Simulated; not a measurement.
# Cl6PdGa2, PBE0: a self-consistent calculation at fixed positions

Program: an electronic-structure code (development build), plane waves with its own PAW datasets. The cell is a known structure type with other elements put in, at an estimated volume. It was generated, and needn't be a real material.

## Input

Lengths are in Å, energies in eV and positions fractional. Keys for the starting density, mixing and convergence are left out.

```yaml
crystal:
  lattice:
    - [0.0, 4.612793, 4.612793]
    - [4.612793, 0.0, 4.612793]
    - [4.612793, 4.612793, 0.0]
  atoms:
    - { symbol: Cl, position: [0.762, 0.238, 0.238] }
    - { symbol: Cl, position: [0.238, 0.762, 0.238] }
    - { symbol: Cl, position: [0.238, 0.762, 0.762] }
    - { symbol: Cl, position: [0.762, 0.238, 0.762] }
    - { symbol: Cl, position: [0.238, 0.238, 0.762] }
    - { symbol: Cl, position: [0.762, 0.762, 0.238] }
    - { symbol: Pd, position: [0.0, 0.0, 0.0] }
    - { symbol: Ga, position: [0.25, 0.25, 0.25] }
    - { symbol: Ga, position: [0.75, 0.75, 0.75] }
kpoints:
  mp_grid: { grid: [2, 2, 2], shift: [0, 0, 0] }
magnetization:
  spin_polarized: false
scf:
  occupations: { method: gaussian, width: 0.1507 }
hamiltonian:
  pseudopotentials: { kind: paw }
  xc: pbe0
basis:
  ecutwfc: 420
```

## Result

The hybrid ran on the mesh above. Its free energy and density were then corrected to a 4×4×4 mesh, by adding the change that a PBE run showed between the two meshes.

- Free energy: -21027.7330 eV per cell, -2336.4148 eV per atom (its zero depends on the PAW datasets)
- Valence electrons: 86
- k-points at the start of the run: 3
- Spin: not polarised

Electrons near each atom are the smooth valence density's integral over a sphere (radii in Å: Cl 1.28, Pd 1.40, Ga 1.40). The spheres may overlap, only waves up to 11 Å⁻¹ are summed, and the values aren't ionic charges.

| Atom | Electrons |
|---|---|
| Cl 1 | 6.30 |
| Cl 2 | 6.30 |
| Cl 3 | 6.30 |
| Cl 4 | 6.30 |
| Cl 5 | 6.30 |
| Cl 6 | 6.30 |
| Pd 7 | 18.09 |
| Ga 8 | 11.39 |
| Ga 9 | 11.39 |

Long-wave Fourier components of the smooth valence density, as its integral over the cell times exp(-iG·r), in electrons:

| h k l | d, Å | Re | Im |
|---|---|---|---|
| 0 0 1 | 5.326 | 17.8 | 0.00 |
| 0 1 0 | 5.326 | 17.8 | 0.00 |
| 1 0 0 | 5.326 | 17.8 | 0.00 |
| 1 1 1 | 5.326 | 17.8 | 0.00 |
| 0 1 1 | 4.613 | 3.58 | 0.00 |
| 1 0 1 | 4.613 | 3.58 | 0.00 |
| 1 1 0 | 4.613 | 3.58 | 0.00 |
| 1 1 2 | 3.262 | 23.1 | 0.00 |
| 1 2 1 | 3.262 | 23.1 | 0.00 |
| 1 -1 0 | 3.262 | 23.1 | 0.00 |
| 2 1 1 | 3.262 | 23.1 | 0.00 |
| 0 1 -1 | 3.262 | 23.1 | 0.00 |
| 1 0 -1 | 3.262 | 23.1 | 0.00 |
| 0 1 2 | 2.782 | 10.3 | 0.00 |

This state isn't known to be the ground state.
